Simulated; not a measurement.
# BPrPd3, PBE: a self-consistent calculation at fixed positions

Program: an electronic-structure code (development build), plane waves with its own PAW datasets. The cell is strained, with displaced atoms. It was generated, and needn't be a real material.

## Input

Lengths are in Å, energies in eV and positions fractional. Keys for the starting density, mixing and convergence are left out.

```yaml
crystal:
  lattice:
    - [4.219129, 0.061715, -0.037396]
    - [0.061715, 4.262038, 0.046608]
    - [-0.037396, 0.046608, 4.244551]
  atoms:
    - { symbol: B, position: [0.468589, 0.504426, 0.477561] }
    - { symbol: Pr, position: [0.986705, 0.009285, 0.015693] }
    - { symbol: Pd, position: [0.985713, 0.520621, 0.519023] }
    - { symbol: Pd, position: [0.495814, 0.006101, 0.491598] }
    - { symbol: Pd, position: [0.500042, 0.495584, 0.006244] }
kpoints:
  mp_grid: { grid: [4, 4, 4], shift: [0.5, 0.0, 0.0] }
magnetization:
  spin_polarized: true
scf:
  occupations: { method: cold, width: 0.2495 }
hamiltonian:
  pseudopotentials: { kind: paw }
  xc: pbe
basis:
  ecutwfc: 420
```

## Result

- Free energy: -28011.1820 eV per cell, -5602.2364 eV per atom (its zero depends on the PAW datasets)
- Energy extrapolated to zero smearing: -28011.1694 eV per cell
- Valence electrons: 70
- k-points at the start of the run: 32
- Spin: collinear
- Total spin moment of the cell: about 2.1 μB

Electrons near each atom are the smooth valence density's integral over a sphere (radii in Å: B 1.15, Pr 1.40, Pd 1.40). The spheres may overlap, only waves up to 11 Å⁻¹ are summed, and the values aren't ionic charges. The spin moments are the program's own, from other spheres that don't overlap.

| Atom | Electrons | Spin moment, μB |
|---|---|---|
| B 1 | 3.26 | -0.01 |
| Pr 2 | 10.56 | 2.04 |
| Pd 3 | 17.59 | -0.01 |
| Pd 4 | 17.57 | -0.02 |
| Pd 5 | 17.60 | -0.02 |

Long-wave Fourier components of the smooth valence density, as its integral over the cell times exp(-iG·r), in electrons:

| h k l | d, Å | Re | Im |
|---|---|---|---|
| 0 1 0 | 4.260 | -8.01 | 0.48 |
| 0 0 1 | 4.243 | -8.02 | -0.73 |
| 1 0 0 | 4.217 | -8.14 | 1.19 |
| 1 1 0 | 3.042 | -4.68 | 1.34 |
| 0 1 1 | 3.040 | -5.12 | -3.66 |
| 1 0 -1 | 3.019 | -4.51 | -2.10 |
| 0 1 -1 | 2.973 | -4.64 | 0.14 |
| 1 0 1 | 2.964 | -4.79 | 2.12 |
| 1 -1 0 | 2.954 | -4.50 | -2.48 |
| 1 1 1 | 2.476 | 32.2 | -1.88 |
| 1 1 -1 | 2.469 | 32.1 | 1.27 |
| 1 -1 -1 | 2.457 | 31.4 | 4.31 |
| 1 -1 1 | 2.393 | 30.9 | 1.22 |
| 0 2 0 | 2.130 | 27.4 | -2.61 |

This state isn't known to be the ground state. An open f shell has many self-consistent states, and a run often ends in a higher one.
